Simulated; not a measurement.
# SiNiYb, r2SCAN: a self-consistent calculation at fixed positions

Program: an electronic-structure code (development build), plane waves with its own PAW datasets. The cell is a known structure type with other elements put in, at an estimated volume. It was generated, and needn't be a real material.

## Input

Lengths are in Å, energies in eV and positions fractional. Keys for the starting density, mixing and convergence are left out.

```yaml
crystal:
  lattice:
    - [0.0, 2.989742, 2.989742]
    - [2.989742, 0.0, 2.989742]
    - [2.989742, 2.989742, 0.0]
  atoms:
    - { symbol: Si, position: [0.0, 0.0, 0.0] }
    - { symbol: Ni, position: [0.25, 0.25, 0.25] }
    - { symbol: Yb, position: [0.5, 0.5, 0.5] }
kpoints:
  mp_grid: { grid: [5, 5, 5], shift: [0.0, 0.0, 0.0] }
magnetization:
  spin_polarized: false
scf:
  occupations: { method: fermi_dirac }
  lower_state_search: standard
hamiltonian:
  pseudopotentials: { kind: paw }
  xc: r2scan
basis:
  ecutwfc: 500
```

## Result

- Free energy: -20291.3022 eV per cell, -6763.7674 eV per atom (its zero depends on the PAW datasets)
- Energy extrapolated to zero smearing: -20291.1972 eV per cell
- Valence electrons: 46
- k-points at the start of the run: 10
- Spin: not polarised

Electrons near each atom are the smooth valence density's integral over a sphere (radii in Å: Si 1.40, Ni 1.38, Yb 1.40). The spheres may overlap, only waves up to 11 Å⁻¹ are summed, and the values aren't ionic charges.

| Atom | Electrons |
|---|---|
| Si 1 | 3.35 |
| Ni 2 | 17.97 |
| Yb 3 | 22.30 |

Long-wave Fourier components of the smooth valence density, as the integral over the cell of the density times exp(-iG·r), in electrons:

| h k l | d, Å | Re | Im |
|---|---|---|---|
| 0 1 0 | 3.452 | -16.2 | -14.5 |
| 1 0 0 | 3.452 | -16.2 | -14.5 |
| 0 0 1 | 3.452 | -16.2 | -14.5 |
| 1 1 1 | 3.452 | -16.2 | 14.5 |
| 0 1 1 | 2.990 | 3.79 | 0.00 |
| 1 0 1 | 2.990 | 3.79 | 0.00 |
| 1 1 0 | 2.990 | 3.79 | 0.00 |
| 0 1 -1 | 2.114 | 23.6 | 0.00 |
| 1 0 -1 | 2.114 | 23.6 | 0.00 |
| 1 1 2 | 2.114 | 23.6 | 0.00 |
| 1 2 1 | 2.114 | 23.6 | 0.00 |
| 1 -1 0 | 2.114 | 23.6 | 0.00 |
| 2 1 1 | 2.114 | 23.6 | 0.00 |
| 0 2 1 | 1.803 | -10.7 | 9.49 |

This state isn't known to be the ground state. Spin polarisation was switched off, and a magnetic state may lie much lower.
